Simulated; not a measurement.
# H2, revPBE: a self-consistent calculation at fixed positions

Program: an electronic-structure code (development build), plane waves with its own PAW datasets. The system is an isolated atom, molecule or cluster in a periodic box.

## Input

Lengths are in Å, energies in eV and positions fractional. Keys for the starting density, mixing and convergence are left out.

```yaml
crystal:
  lattice:
    - [8.787962, 0.0, 0.0]
    - [0.0, 8.796771, 0.0]
    - [0.0, 0.0, 10.735697]
  atoms:
    - { symbol: H, position: [0.060273, 0.151009, 0.734515] }
    - { symbol: H, position: [0.066617, 0.103421, 0.798267] }
kpoints:
  mp_grid: { grid: [1, 1, 1], shift: [0.0, 0.0, 0.0] }
magnetization:
  spin_polarized: false
scf:
  occupations: { method: fermi_dirac }
  lower_state_search: "off"
hamiltonian:
  pseudopotentials: { kind: paw }
  xc: revpbe
basis:
  ecutwfc: 420
```

## Result

- Free energy: -31.9787 eV per cell, -15.9893 eV per atom (its zero depends on the PAW datasets)
- Energy extrapolated to zero smearing: -31.9787 eV per cell
- Valence electrons: 2
- k-points at the start of the run: 1
- Spin: not polarised

Electrons near each atom are the smooth valence density's integral over a sphere (radii in Å: H 0.66). The spheres may overlap, only waves up to 11 Å⁻¹ are summed, and the values aren't ionic charges.

| Atom | Electrons |
|---|---|
| H 1 | 0.74 |
| H 2 | 0.74 |

Long-wave Fourier components of the smooth valence density, as its integral over the cell times exp(-iG·r), in electrons:

| h k l | d, Å | Re | Im |
|---|---|---|---|
| 0 0 1 | 10.736 | 0.20 | 1.89 |
| 0 1 0 | 8.797 | 1.31 | -1.35 |
| 1 0 0 | 8.788 | 1.74 | -0.73 |
| 0 1 1 | 6.804 | 1.43 | 1.13 |
| 0 1 -1 | 6.804 | -1.13 | -1.35 |
| 1 0 1 | 6.800 | 0.86 | 1.57 |
| 1 0 -1 | 6.800 | -0.53 | -1.72 |
| 1 1 0 | 6.217 | 0.65 | -1.66 |
| 1 -1 0 | 6.217 | 1.63 | 0.69 |
| 1 1 1 | 5.380 | 1.66 | 0.46 |
| 1 1 -1 | 5.380 | -1.48 | -0.77 |
| 1 -1 1 | 5.380 | -0.49 | 1.58 |
| 1 -1 -1 | 5.380 | 0.83 | -1.51 |
| 0 0 2 | 5.368 | -1.61 | 0.34 |

This state isn't known to be the ground state.
